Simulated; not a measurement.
# Np2O4, r2SCAN: a self-consistent calculation at fixed positions

Program: an electronic-structure code (development build), plane waves with its own PAW datasets. The cell is a known structure type with other elements put in, at an estimated volume. It was generated, and needn't be a real material.

## Input

Lengths are in Å, energies in eV and positions fractional. Keys for the starting density, mixing and convergence are left out.

```yaml
crystal:
  lattice:
    - [2.73117634, 2.73117634, 0.0]
    - [-2.73117634, 2.73117634, 0.0]
    - [0.0, 0.0, 5.46235268]
  atoms:
    - { symbol: Np, position: [0.0, 0.0, 0.0], spin: 3.0 }
    - { symbol: Np, position: [0.5, 0.5, 0.5], spin: 3.0 }
    - { symbol: O, position: [0.5, 0.0, 0.25] }
    - { symbol: O, position: [0.0, 0.5, 0.75] }
    - { symbol: O, position: [0.5, 0.0, 0.75] }
    - { symbol: O, position: [0.0, 0.5, 0.25] }
kpoints:
  mp_grid: { grid: [5, 5, 4], shift: [0.0, 0.0, 0.5] }
magnetization:
  spin_polarized: true
scf:
  occupations: { method: fermi_dirac, width: 0.0203 }
hamiltonian:
  pseudopotentials: { kind: paw }
  xc: r2scan
basis:
  ecutwfc: 500
```

## Result

- Free energy: -31430.1719 eV per cell, -5238.3620 eV per atom (its zero depends on the PAW datasets)
- Energy extrapolated to zero smearing: -31430.1719 eV per cell
- Valence electrons: 54
- k-points at the start of the run: 50 (the crystal's symmetry wasn't imposed)
- Spin: collinear
- Total spin moment of the cell: about 6.0 μB

Electrons near each atom are the smooth valence density's integral over a sphere (radii in Å: Np 1.40, O 0.95). The spheres may overlap, only waves up to 11 Å⁻¹ are summed, and the values aren't ionic charges. The spin moments are the program's own, from other spheres that don't overlap.

| Atom | Electrons | Spin moment, μB |
|---|---|---|
| Np 1 | 12.03 | 2.70 |
| Np 2 | 12.03 | 2.70 |
| O 3 | 5.75 | -0.02 |
| O 4 | 5.75 | -0.02 |
| O 5 | 5.75 | -0.02 |
| O 6 | 5.75 | -0.02 |

Long-wave Fourier components of the smooth valence density, as the integral over the cell of the density times exp(-iG·r), in electrons:

| h k l | d, Å | Re | Im |
|---|---|---|---|
| 0 1 1 | 3.154 | 14.0 | 0.00 |
| 0 1 -1 | 3.154 | 14.0 | 0.00 |
| 1 0 1 | 3.154 | 14.0 | 0.00 |
| 1 0 -1 | 3.154 | 14.0 | 0.00 |
| 0 0 2 | 2.731 | -5.84 | 0.00 |
| 1 1 0 | 2.731 | -5.84 | 0.00 |
| 1 -1 0 | 2.731 | -5.84 | 0.00 |
| 0 2 0 | 1.931 | 16.8 | 0.00 |
| 1 1 2 | 1.931 | 16.8 | 0.00 |
| 1 1 -2 | 1.931 | 16.8 | 0.00 |
| 1 -1 2 | 1.931 | 16.8 | 0.00 |
| 1 -1 -2 | 1.931 | 16.8 | 0.00 |
| 2 0 0 | 1.931 | 16.8 | 0.00 |
| 0 1 3 | 1.647 | 2.82 | 0.00 |

This state isn't known to be the ground state. An open f shell has many self-consistent states, and a run often ends in a higher one.
